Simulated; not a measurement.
# ZrF6Cs2, r2SCAN50: a self-consistent calculation at fixed positions

Program: an electronic-structure code (development build), plane waves with its own PAW datasets. The cell is strained, with displaced atoms. It was generated, and needn't be a real material.

## Input

Lengths are in Å, energies in eV and positions fractional. Keys for the starting density, mixing and convergence are left out.

```yaml
crystal:
  lattice:
    - [3.19915, 5.580253, -0.001134]
    - [-3.212294, 5.587841, 0.003749]
    - [-0.003817, 0.00118, 5.047838]
  atoms:
    - { symbol: Zr, position: [0.993361, 0.003682, 0.011549] }
    - { symbol: F, position: [0.151598, 0.687905, 0.201728] }
    - { symbol: F, position: [0.172938, 0.15264, 0.1929] }
    - { symbol: F, position: [0.671509, 0.168822, 0.197302] }
    - { symbol: F, position: [0.841934, 0.325914, 0.80089] }
    - { symbol: F, position: [0.311752, 0.844243, 0.789027] }
    - { symbol: F, position: [0.840835, 0.837717, 0.80407] }
    - { symbol: Cs, position: [0.324376, 0.345498, 0.701058] }
    - { symbol: Cs, position: [0.66686, 0.660343, 0.316165] }
kpoints:
  mp_grid: { grid: [2, 2, 3], shift: [0, 0, 0] }
magnetization:
  spin_polarized: false
scf:
  occupations: { method: cold, width: 0.0225 }
hamiltonian:
  pseudopotentials: { kind: paw }
  xc: r2scan50
basis:
  ecutwfc: 500
```

## Result

The hybrid ran on the mesh above. Its free energy and density were then corrected to a 3×3×4 mesh, by adding the change that an r2SCAN run showed between the two meshes.

- Free energy: -20435.9519 eV per cell, -2270.6613 eV per atom (its zero depends on the PAW datasets)
- Valence electrons: 72
- k-points at the start of the run: 8
- Spin: not polarised

Electrons near each atom are the smooth valence density's integral over a sphere (radii in Å: Zr 1.40, F 0.96, Cs 1.40). The spheres may overlap, only waves up to 11 Å⁻¹ are summed, and the values aren't ionic charges.

| Atom | Electrons |
|---|---|
| Zr 1 | 10.10 |
| F 2 | 6.80 |
| F 3 | 6.79 |
| F 4 | 6.80 |
| F 5 | 6.79 |
| F 6 | 6.78 |
| F 7 | 6.79 |
| Cs 8 | 6.69 |
| Cs 9 | 6.69 |

Long-wave Fourier components of the smooth valence density, as its integral over the cell times exp(-iG·r), in electrons:

| h k l | d, Å | Re | Im |
|---|---|---|---|
| 1 1 0 | 5.584 | 11.2 | 0.08 |
| 0 1 0 | 5.566 | 10.8 | 0.11 |
| 1 0 0 | 5.555 | 11.5 | -0.25 |
| 0 0 1 | 5.048 | 16.7 | -0.15 |
| 1 1 1 | 3.745 | 12.8 | 0.20 |
| 1 1 -1 | 3.744 | 7.91 | 1.32 |
| 0 1 1 | 3.742 | 8.83 | -2.03 |
| 1 0 -1 | 3.738 | 13.0 | -0.07 |
| 0 1 -1 | 3.736 | 13.5 | -0.15 |
| 1 0 1 | 3.734 | 9.23 | 0.62 |
| 1 2 0 | 3.223 | 1.50 | 0.14 |
| 2 1 0 | 3.216 | 1.47 | 0.49 |
| 1 -1 0 | 3.206 | 1.51 | -1.96 |
| 2 2 0 | 2.792 | -13.4 | 0.45 |

This state isn't known to be the ground state.
